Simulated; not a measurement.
# Mg4F8, a composed functional: a self-consistent calculation at fixed positions

Program: an electronic-structure code (development build), plane waves with its own PAW datasets. The cell is a known structure type with other elements put in, at an estimated volume, with no exact symmetry. It was generated, and needn't be a real material.

## Input

Lengths are in Å, energies in eV and positions fractional. Keys for the starting density, mixing and convergence are left out.

```yaml
crystal:
  lattice:
    - [4.73808256, 0.0042428, 1.0e-06]
    - [0.0042428, 4.74141156, 0.00236332]
    - [1.0e-06, 0.00236332, 4.74428565]
  atoms:
    - { symbol: Mg, position: [0.971758, 0.001906, 0.997041] }
    - { symbol: Mg, position: [0.5354, 0.002329, 0.510563] }
    - { symbol: Mg, position: [0.504185, 0.501962, 0.054283] }
    - { symbol: Mg, position: [0.036013, 0.526479, 0.492617] }
    - { symbol: F, position: [0.373114, 0.33956, 0.367991] }
    - { symbol: F, position: [0.140086, 0.645101, 0.837328] }
    - { symbol: F, position: [0.899975, 0.13747, 0.682563] }
    - { symbol: F, position: [0.630638, 0.826678, 0.155099] }
    - { symbol: F, position: [0.657499, 0.653197, 0.685331] }
    - { symbol: F, position: [0.834764, 0.337975, 0.150431] }
    - { symbol: F, position: [0.163838, 0.903402, 0.348229] }
    - { symbol: F, position: [0.373982, 0.144037, 0.821147] }
kpoints:
  mp_grid: { grid: [4, 4, 4], shift: [0.0, 0.0, 0.0] }
magnetization:
  spin_polarized: false
scf:
  occupations: { method: tetrahedron }
  lower_state_search: "off"
hamiltonian:
  pseudopotentials: { kind: paw }
  xc: { exchange: rpw86, correlation: pbe }
basis:
  ecutwfc: 420
```

## Result

- Free energy: -14272.9951 eV per cell, -1189.4163 eV per atom (its zero depends on the PAW datasets)
- Valence electrons: 96
- k-points at the start of the run: 36
- Spin: not polarised

Electrons near each atom are the smooth valence density's integral over a sphere (radii in Å: Mg 1.40, F 0.96). The spheres may overlap, only waves up to 11 Å⁻¹ are summed, and the values aren't ionic charges.

| Atom | Electrons |
|---|---|
| Mg 1 | 10.95 |
| Mg 2 | 10.60 |
| Mg 3 | 11.07 |
| Mg 4 | 10.05 |
| F 5 | 6.87 |
| F 6 | 6.83 |
| F 7 | 6.88 |
| F 8 | 6.87 |
| F 9 | 6.81 |
| F 10 | 6.85 |
| F 11 | 6.81 |
| F 12 | 6.82 |

Long-wave Fourier components of the smooth valence density, as its integral over the cell times exp(-iG·r), in electrons:

| h k l | d, Å | Re | Im |
|---|---|---|---|
| 0 0 1 | 4.744 | -0.16 | 0.24 |
| 0 1 0 | 4.741 | 2.15 | 0.10 |
| 1 0 0 | 4.738 | -1.23 | 1.39 |
| 0 1 1 | 3.355 | -1.87 | 3.32 |
| 1 1 0 | 3.354 | 0.74 | 1.65 |
| 1 0 -1 | 3.353 | 0.05 | 0.99 |
| 1 0 1 | 3.353 | 0.60 | 9.21 |
| 0 1 -1 | 3.352 | -0.46 | -2.08 |
| 1 -1 0 | 3.349 | 2.69 | 1.27 |
| 1 1 1 | 2.740 | 17.4 | -7.69 |
| 1 1 -1 | 2.738 | 22.1 | 0.29 |
| 1 -1 -1 | 2.737 | 17.5 | 3.14 |
| 1 -1 1 | 2.735 | 15.5 | -0.30 |
| 0 0 2 | 2.372 | 7.09 | -2.87 |

This state isn't known to be the ground state.
